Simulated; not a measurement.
# Ti2Se2, r2SCAN: a self-consistent calculation at fixed positions

Program: an electronic-structure code (development build), plane waves with its own PAW datasets. The cell is a known structure type with other elements put in, at an estimated volume. It was generated, and needn't be a real material.

## Input

Lengths are in Å, energies in eV and positions fractional. Keys for the starting density, mixing and convergence are left out.

```yaml
crystal:
  lattice:
    - [2.69109866, 2.69109866, 0.0]
    - [-2.69109866, 2.69109866, 0.0]
    - [0.0, 0.0, 5.38219733]
  atoms:
    - { symbol: Ti, position: [0.0, 0.0, 0.0], spin: 1.0 }
    - { symbol: Ti, position: [0.5, 0.5, 0.5], spin: 1.0 }
    - { symbol: Se, position: [0.0, 0.0, 0.5] }
    - { symbol: Se, position: [0.5, 0.5, 0.0] }
kpoints:
  mp_grid: { grid: [5, 5, 4], shift: [0.5, 0.5, 0.5] }
magnetization:
  spin_polarized: true
scf:
  occupations: { method: fermi_dirac }
hamiltonian:
  pseudopotentials: { kind: paw }
  xc: r2scan
basis:
  ecutwfc: 500
```

## Result

- Free energy: -15969.3675 eV per cell, -3992.3419 eV per atom (its zero depends on the PAW datasets)
- Energy extrapolated to zero smearing: -15969.2839 eV per cell
- Valence electrons: 56
- k-points at the start of the run: 50 (the crystal's symmetry wasn't imposed)
- Spin: collinear
- Total spin moment of the cell: about 0.0 μB

Electrons near each atom are the smooth valence density's integral over a sphere (radii in Å: Ti 1.40, Se 1.40). The spheres may overlap, only waves up to 11 Å⁻¹ are summed, and the values aren't ionic charges. The spin moments are the program's own, from other spheres that don't overlap.

| Atom | Electrons | Spin moment, μB |
|---|---|---|
| Ti 1 | 10.79 | -1.34 |
| Ti 2 | 10.79 | 1.34 |
| Se 3 | 15.31 | 0.00 |
| Se 4 | 15.31 | 0.00 |

Long-wave Fourier components of the smooth valence density, as the integral over the cell of the density times exp(-iG·r), in electrons:

| h k l | d, Å | Re | Im |
|---|---|---|---|
| 0 1 1 | 3.107 | -7.36 | 0.00 |
| 0 1 -1 | 3.107 | -7.36 | 0.00 |
| 1 0 1 | 3.107 | -7.36 | 0.00 |
| 1 0 -1 | 3.107 | -7.36 | 0.00 |
| 0 0 2 | 2.691 | 33.4 | 0.00 |
| 1 1 0 | 2.691 | 33.6 | 0.00 |
| 1 -1 0 | 2.691 | 33.6 | 0.00 |
| 1 1 2 | 1.903 | 23.9 | 0.00 |
| 1 1 -2 | 1.903 | 23.9 | 0.00 |
| 1 -1 2 | 1.903 | 23.9 | 0.00 |
| 1 -1 -2 | 1.903 | 23.9 | 0.00 |
| 0 2 0 | 1.903 | 23.9 | 0.00 |
| 2 0 0 | 1.903 | 23.9 | 0.00 |
| 0 1 3 | 1.623 | -5.28 | 0.00 |

A later search on this cell and these settings reached a state 5.2 meV per atom lower, so the state above isn't the ground state.
